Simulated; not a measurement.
# Zr2S2Ge2, LDA: a self-consistent calculation at fixed positions

Program: an electronic-structure code (development build), plane waves with its own PAW datasets. The cell is strained, with displaced atoms. It was generated, and needn't be a real material.

## Input

Lengths are in Å, energies in eV and positions fractional. Keys for the starting density, mixing and convergence are left out.

```yaml
crystal:
  lattice:
    - [3.669716, 0.006544, 0.106584]
    - [0.006544, 3.696255, -0.070431]
    - [0.235715, -0.155759, 7.978646]
  atoms:
    - { symbol: Zr, position: [0.036207, 0.488819, 0.274699] }
    - { symbol: Zr, position: [0.524598, 0.96631, 0.748008] }
    - { symbol: S, position: [0.960068, 0.426639, 0.600022] }
    - { symbol: S, position: [0.362042, 0.062781, 0.396334] }
    - { symbol: Ge, position: [0.989972, 0.021294, 0.991496] }
    - { symbol: Ge, position: [0.532945, 0.483252, 0.029812] }
kpoints:
  mp_grid: { grid: [5, 5, 3], shift: [0.0, 0.0, 0.5] }
magnetization:
  spin_polarized: false
scf:
  occupations: { method: fermi_dirac }
  lower_state_search: "off"
hamiltonian:
  pseudopotentials: { kind: paw }
  xc: lda
basis:
  ecutwfc: 420
```

## Result

- Free energy: -18330.5641 eV per cell, -3055.0940 eV per atom (its zero depends on the PAW datasets)
- Energy extrapolated to zero smearing: -18330.5354 eV per cell
- Valence electrons: 64
- k-points at the start of the run: 38
- Spin: not polarised

Electrons near each atom are the smooth valence density's integral over a sphere (radii in Å: Zr 1.40, S 1.32, Ge 1.40). The spheres may overlap, only waves up to 11 Å⁻¹ are summed, and the values aren't ionic charges.

| Atom | Electrons |
|---|---|
| Zr 1 | 10.32 |
| Zr 2 | 10.03 |
| S 3 | 5.41 |
| S 4 | 5.55 |
| Ge 5 | 13.35 |
| Ge 6 | 13.35 |

Long-wave Fourier components of the smooth valence density, as its integral over the cell times exp(-iG·r), in electrons:

| h k l | d, Å | Re | Im |
|---|---|---|---|
| 0 0 1 | 7.964 | 15.7 | -1.73 |
| 0 0 2 | 3.982 | 8.42 | -0.64 |
| 0 1 0 | 3.694 | -0.10 | -4.48 |
| 1 0 0 | 3.665 | 1.24 | 0.57 |
| 1 0 1 | 3.406 | -5.67 | -3.40 |
| 0 1 -1 | 3.402 | 3.03 | -12.6 |
| 0 1 1 | 3.303 | -0.84 | 11.7 |
| 1 0 -1 | 3.258 | 2.66 | 11.4 |
| 1 0 2 | 2.779 | 4.67 | 4.90 |
| 0 1 -2 | 2.762 | 0.55 | -9.98 |
| 0 1 2 | 2.657 | 0.17 | 3.01 |
| 0 0 3 | 2.655 | 20.2 | -3.77 |
| 1 0 -2 | 2.621 | -1.78 | -0.26 |
| 1 1 0 | 2.609 | 4.66 | -3.23 |

This state isn't known to be the ground state.
